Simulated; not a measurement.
# S2CuScLi4Rh2Al2, r2SCAN: a self-consistent calculation at fixed positions

Program: an electronic-structure code (development build), plane waves with its own PAW datasets. The cell is a stack of two films. It was generated, and needn't be a real material.

## Input

Lengths are in Å, energies in eV and positions fractional. Keys for the starting density, mixing and convergence are left out.

```yaml
crystal:
  lattice:
    - [3.897825, 0.047366, -0.012024]
    - [1.907891, -3.528547, -0.092009]
    - [-0.041125, 0.339648, 14.10401]
  atoms:
    - { symbol: S, position: [0.98714, 0.348535, 0.169577] }
    - { symbol: S, position: [0.47108, 0.545009, 0.369205] }
    - { symbol: Cu, position: [0.049704, 0.282452, 0.037144] }
    - { symbol: Sc, position: [0.753018, 0.930097, 0.272051] }
    - { symbol: Li, position: [0.024672, 0.057103, 0.64733] }
    - { symbol: Li, position: [0.33898, 0.436493, 0.945798] }
    - { symbol: Li, position: [0.102575, 0.067642, 0.43311] }
    - { symbol: Li, position: [0.404913, 0.390313, 0.736388] }
    - { symbol: Rh, position: [0.425764, 0.352677, 0.51328] }
    - { symbol: Rh, position: [0.756046, 0.744502, 0.781462] }
    - { symbol: Al, position: [0.72917, 0.705005, 0.574197] }
    - { symbol: Al, position: [0.024428, 0.098178, 0.849447] }
kpoints:
  mp_grid: { grid: [5, 5, 2], shift: [0.5, 0.5, 0.0] }
magnetization:
  spin_polarized: false
scf:
  occupations: { method: fermi_dirac }
  lower_state_search: "off"
hamiltonian:
  pseudopotentials: { kind: paw }
  xc: r2scan
basis:
  ecutwfc: 500
```

## Result

- Free energy: -25320.9449 eV per cell, -2110.0787 eV per atom (its zero depends on the PAW datasets)
- Energy extrapolated to zero smearing: -25320.8932 eV per cell
- Valence electrons: 94
- k-points at the start of the run: 26
- Spin: not polarised

Electrons near each atom are the smooth valence density's integral over a sphere (radii in Å: S 1.32, Cu 1.40, Sc 1.40, Li 1.40, Rh 1.40, Al 1.40). The spheres may overlap, only waves up to 11 Å⁻¹ are summed, and the values aren't ionic charges.

| Atom | Electrons |
|---|---|
| S 1 | 5.83 |
| S 2 | 5.64 |
| Cu 3 | 18.93 |
| Sc 4 | 9.44 |
| Li 5 | 2.99 |
| Li 6 | 3.06 |
| Li 7 | 3.46 |
| Li 8 | 3.27 |
| Rh 9 | 16.60 |
| Rh 10 | 16.42 |
| Al 11 | 2.32 |
| Al 12 | 2.33 |

Long-wave Fourier components of the smooth valence density, as its integral over the cell times exp(-iG·r), in electrons:

| h k l | d, Å | Re | Im |
|---|---|---|---|
| 0 0 1 | 14.091 | -0.45 | 2.10 |
| 0 0 2 | 7.046 | 5.74 | -0.37 |
| 0 0 3 | 4.697 | -4.66 | -13.4 |
| 0 1 0 | 3.548 | -8.90 | -15.0 |
| 0 0 4 | 3.523 | 29.9 | -21.9 |
| 0 1 -1 | 3.481 | 12.0 | -2.17 |
| 1 0 0 | 3.451 | 6.32 | 4.86 |
| 0 1 1 | 3.402 | -10.7 | -8.94 |
| 1 1 0 | 3.382 | -15.2 | 1.86 |
| 1 0 1 | 3.365 | 21.0 | -3.20 |
| 1 0 -1 | 3.338 | 29.6 | 6.48 |
| 1 1 -1 | 3.310 | -12.5 | -16.6 |
| 1 1 1 | 3.267 | -17.4 | -28.1 |
| 0 1 -2 | 3.233 | 2.06 | -35.4 |

This state isn't known to be the ground state.
